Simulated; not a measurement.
# CdCrF6, PBE: a self-consistent calculation at fixed positions

Program: an electronic-structure code (development build), plane waves with its own PAW datasets. The cell is strained, with displaced atoms. It was generated, and needn't be a real material.

## Input

Lengths are in Å, energies in eV and positions fractional. Keys for the starting density, mixing and convergence are left out.

```yaml
crystal:
  lattice:
    - [2.696878, 4.530068, 0.13104]
    - [-2.500385, 4.416622, 0.040705]
    - [0.016957, -2.891722, 4.715815]
  atoms:
    - { symbol: Cd, position: [0.501128, 0.501912, 0.502931] }
    - { symbol: Cr, position: [0.993915, 0.003667, 0.999121], spin: 3.0 }
    - { symbol: F, position: [0.224493, 0.628139, 0.777356] }
    - { symbol: F, position: [0.924632, 0.221994, 0.775095] }
    - { symbol: F, position: [0.623187, 0.923594, 0.77058] }
    - { symbol: F, position: [0.780538, 0.374395, 0.226566] }
    - { symbol: F, position: [0.073849, 0.777857, 0.219798] }
    - { symbol: F, position: [0.378675, 0.065744, 0.227504] }
kpoints:
  mp_grid: { grid: [4, 4, 4], shift: [0.0, 0.0, 0.0] }
magnetization:
  spin_polarized: true
  magnetic_field: -2.73
scf:
  occupations: { method: tetrahedron }
hamiltonian:
  pseudopotentials: { kind: paw }
  xc: pbe
basis:
  ecutwfc: 420
```

## Result

- Free energy: -16484.5036 eV per cell, -2060.5629 eV per atom (its zero depends on the PAW datasets)
- Valence electrons: 76
- k-points at the start of the run: 36
- Spin: collinear
- Total spin moment of the cell: about -2.0 μB

Electrons near each atom are the smooth valence density's integral over a sphere (radii in Å: Cd 1.40, Cr 1.40, F 0.96). The spheres may overlap, only waves up to 11 Å⁻¹ are summed, and the values aren't ionic charges. The spin moments are the program's own, from other spheres that don't overlap.

| Atom | Electrons | Spin moment, μB |
|---|---|---|
| Cd 1 | 18.52 | 0.00 |
| Cr 2 | 14.60 | -1.60 |
| F 3 | 6.69 | 0.00 |
| F 4 | 6.70 | 0.00 |
| F 5 | 6.68 | -0.02 |
| F 6 | 6.70 | 0.00 |
| F 7 | 6.69 | 0.00 |
| F 8 | 6.67 | -0.02 |

Long-wave Fourier components of the smooth valence density, as its integral over the cell times exp(-iG·r), in electrons:

| h k l | d, Å | Re | Im |
|---|---|---|---|
| 0 0 1 | 4.768 | 0.75 | 0.39 |
| 1 0 0 | 4.420 | -0.86 | 0.59 |
| 1 1 -1 | 4.220 | -0.12 | 0.12 |
| 0 1 0 | 4.200 | -0.31 | 0.39 |
| 1 1 0 | 3.854 | 28.3 | -0.58 |
| 1 0 -1 | 3.772 | 28.4 | 0.37 |
| 0 1 -1 | 3.769 | 27.9 | 0.21 |
| 1 0 1 | 2.886 | 21.1 | -0.31 |
| 0 1 1 | 2.764 | 20.0 | -0.33 |
| 1 1 -2 | 2.743 | 19.8 | 0.65 |
| 2 1 -1 | 2.633 | 6.69 | 0.26 |
| 1 -1 0 | 2.596 | 5.79 | 0.76 |
| 1 2 -1 | 2.537 | 6.29 | -0.25 |
| 1 1 1 | 2.451 | -6.20 | 0.88 |

This state isn't known to be the ground state.
